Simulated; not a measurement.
# FeCdC2O6, a composed functional: a self-consistent calculation at fixed positions

Program: an electronic-structure code (development build), plane waves with its own PAW datasets. The cell is a known structure type with other elements put in, then strained and with its atoms displaced. It was generated, and needn't be a real material.

## Input

Lengths are in Å, energies in eV and positions fractional. Keys for the starting density, mixing and convergence are left out.

```yaml
crystal:
  lattice:
    - [2.38986, 4.071974, 0.124628]
    - [-2.469082, 4.117712, 0.077414]
    - [0.077937, -2.602583, 5.159097]
  atoms:
    - { symbol: Fe, position: [0.013103, 0.998044, 0.991274] }
    - { symbol: Cd, position: [0.501052, 0.502355, 0.521012] }
    - { symbol: C, position: [0.220301, 0.242496, 0.723623] }
    - { symbol: C, position: [0.761772, 0.738865, 0.296118] }
    - { symbol: O, position: [0.739362, 0.766353, 0.811032] }
    - { symbol: O, position: [0.314795, 0.740762, 0.825229] }
    - { symbol: O, position: [0.778417, 0.297011, 0.797294] }
    - { symbol: O, position: [0.217157, 0.235943, 0.142703] }
    - { symbol: O, position: [0.737795, 0.212812, 0.176383] }
    - { symbol: O, position: [0.239864, 0.693366, 0.159806] }
kpoints:
  mp_grid: { grid: [5, 5, 4], shift: [0.5, 0.5, 0.0] }
magnetization:
  spin_polarized: false
scf:
  occupations: { method: fermi_dirac, width: 0.0453 }
  lower_state_search: "off"
hamiltonian:
  pseudopotentials: { kind: paw }
  xc: { exchange: rpw86, correlation: none }
basis:
  ecutwfc: 420
```

## Result

- Free energy: -16567.2499 eV per cell, -1656.7250 eV per atom (its zero depends on the PAW datasets)
- Energy extrapolated to zero smearing: -16567.2152 eV per cell
- Valence electrons: 80
- k-points at the start of the run: 51
- Spin: not polarised

Electrons near each atom are the smooth valence density's integral over a sphere (radii in Å: Fe 1.40, Cd 1.40, C 1.06, O 0.95). The spheres may overlap, only waves up to 11 Å⁻¹ are summed, and the values aren't ionic charges.

| Atom | Electrons |
|---|---|
| Fe 1 | 19.28 |
| Cd 2 | 19.31 |
| C 3 | 2.89 |
| C 4 | 2.87 |
| O 5 | 5.54 |
| O 6 | 5.68 |
| O 7 | 5.62 |
| O 8 | 5.61 |
| O 9 | 5.60 |
| O 10 | 5.53 |

Long-wave Fourier components of the smooth valence density, as its integral over the cell times exp(-iG·r), in electrons:

| h k l | d, Å | Re | Im |
|---|---|---|---|
| 0 0 1 | 5.221 | 10.3 | 4.46 |
| 0 1 0 | 4.077 | -4.30 | 0.41 |
| 1 0 0 | 4.046 | -2.66 | -0.46 |
| 1 1 -1 | 3.911 | -4.52 | -3.13 |
| 1 1 0 | 3.701 | 30.9 | -3.39 |
| 0 1 -1 | 3.699 | 30.5 | 1.67 |
| 1 0 -1 | 3.598 | 30.4 | -0.72 |
| 1 0 1 | 2.907 | 19.9 | -5.79 |
| 0 1 1 | 2.880 | 19.7 | -2.15 |
| 1 1 -2 | 2.761 | 17.2 | 3.35 |
| 0 0 2 | 2.611 | 5.42 | -4.11 |
| 1 1 1 | 2.548 | 6.22 | 0.88 |
| 0 1 -2 | 2.505 | 7.88 | -3.57 |
| 1 0 -2 | 2.449 | 5.76 | -6.47 |

This state isn't known to be the ground state.
